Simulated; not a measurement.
# Hg8O4Cl4, PBE: a self-consistent calculation at fixed positions

Program: an electronic-structure code (development build), plane waves with its own PAW datasets. The cell is strained, with displaced atoms. It was generated, and needn't be a real material.

## Input

Lengths are in Å, energies in eV and positions fractional. Keys for the starting density, mixing and convergence are left out.

```yaml
crystal:
  lattice:
    - [-0.022599, 5.953633, -0.00711]
    - [5.991709, -2.999693, 0.034543]
    - [2.498388, 0.001243, -9.095366]
  atoms:
    - { symbol: Hg, position: [0.496449, 0.511039, 0.008171] }
    - { symbol: Hg, position: [0.972862, 0.486368, 0.505316] }
    - { symbol: Hg, position: [0.567659, 0.983497, 0.751173] }
    - { symbol: Hg, position: [0.398817, 0.009387, 0.243142] }
    - { symbol: Hg, position: [0.136647, 0.915458, 0.888243] }
    - { symbol: Hg, position: [0.249343, 0.096441, 0.597759] }
    - { symbol: Hg, position: [0.847445, 0.080367, 0.112887] }
    - { symbol: Hg, position: [0.766225, 0.884088, 0.398208] }
    - { symbol: O, position: [0.236415, 0.164879, 0.053923] }
    - { symbol: O, position: [0.094676, 0.854337, 0.433846] }
    - { symbol: O, position: [0.747365, 0.828245, 0.947175] }
    - { symbol: O, position: [0.907878, 0.151069, 0.558288] }
    - { symbol: Cl, position: [0.4857, 0.383752, 0.353497] }
    - { symbol: Cl, position: [0.109124, 0.611706, 0.149783] }
    - { symbol: Cl, position: [0.525151, 0.619132, 0.643231] }
    - { symbol: Cl, position: [0.910783, 0.41199, 0.847164] }
kpoints:
  mp_grid: { grid: [4, 3, 2], shift: [0.5, 0.0, 0.0] }
magnetization:
  spin_polarized: false
scf:
  occupations: { method: fermi_dirac }
  lower_state_search: "off"
hamiltonian:
  pseudopotentials: { kind: paw }
  xc: pbe
basis:
  ecutwfc: 420
```

## Result

- Free energy: -117090.9318 eV per cell, -7318.1832 eV per atom (its zero depends on the PAW datasets)
- Energy extrapolated to zero smearing: -117090.9317 eV per cell
- Valence electrons: 212
- k-points at the start of the run: 12
- Spin: not polarised

Electrons near each atom are the smooth valence density's integral over a sphere (radii in Å: Hg 1.40, O 0.95, Cl 1.28). The spheres may overlap, only waves up to 11 Å⁻¹ are summed, and the values aren't ionic charges.

| Atom | Electrons |
|---|---|
| Hg 1 | 18.79 |
| Hg 2 | 18.56 |
| Hg 3 | 18.54 |
| Hg 4 | 18.55 |
| Hg 5 | 18.59 |
| Hg 6 | 18.61 |
| Hg 7 | 18.59 |
| Hg 8 | 18.66 |
| O 9 | 5.59 |
| O 10 | 5.60 |
| O 11 | 5.66 |
| O 12 | 5.56 |
| Cl 13 | 6.20 |
| Cl 14 | 6.17 |
| Cl 15 | 6.20 |
| Cl 16 | 6.15 |

Long-wave Fourier components of the smooth valence density, as its integral over the cell times exp(-iG·r), in electrons:

| h k l | d, Å | Re | Im |
|---|---|---|---|
| 0 0 1 | 9.108 | -1.06 | -1.12 |
| 0 1 0 | 5.775 | 51.2 | 3.30 |
| 0 1 1 | 5.576 | -1.08 | 2.24 |
| 1 -1 0 | 5.309 | 7.43 | -4.47 |
| 1 0 0 | 5.275 | 0.75 | 0.14 |
| 1 -1 -1 | 4.841 | 8.68 | 8.86 |
| 1 0 1 | 4.824 | -7.99 | -3.47 |
| 0 0 2 | 4.554 | 24.4 | -3.44 |
| 0 1 -1 | 4.389 | 1.94 | 2.38 |
| 1 -1 1 | 4.369 | 20.6 | 0.65 |
| 1 0 -1 | 4.343 | -22.3 | -2.50 |
| 0 1 2 | 4.137 | -69.0 | -0.89 |
| 1 -1 -2 | 3.676 | 22.2 | -2.09 |
| 1 0 2 | 3.674 | 21.9 | 8.14 |

This state isn't known to be the ground state.
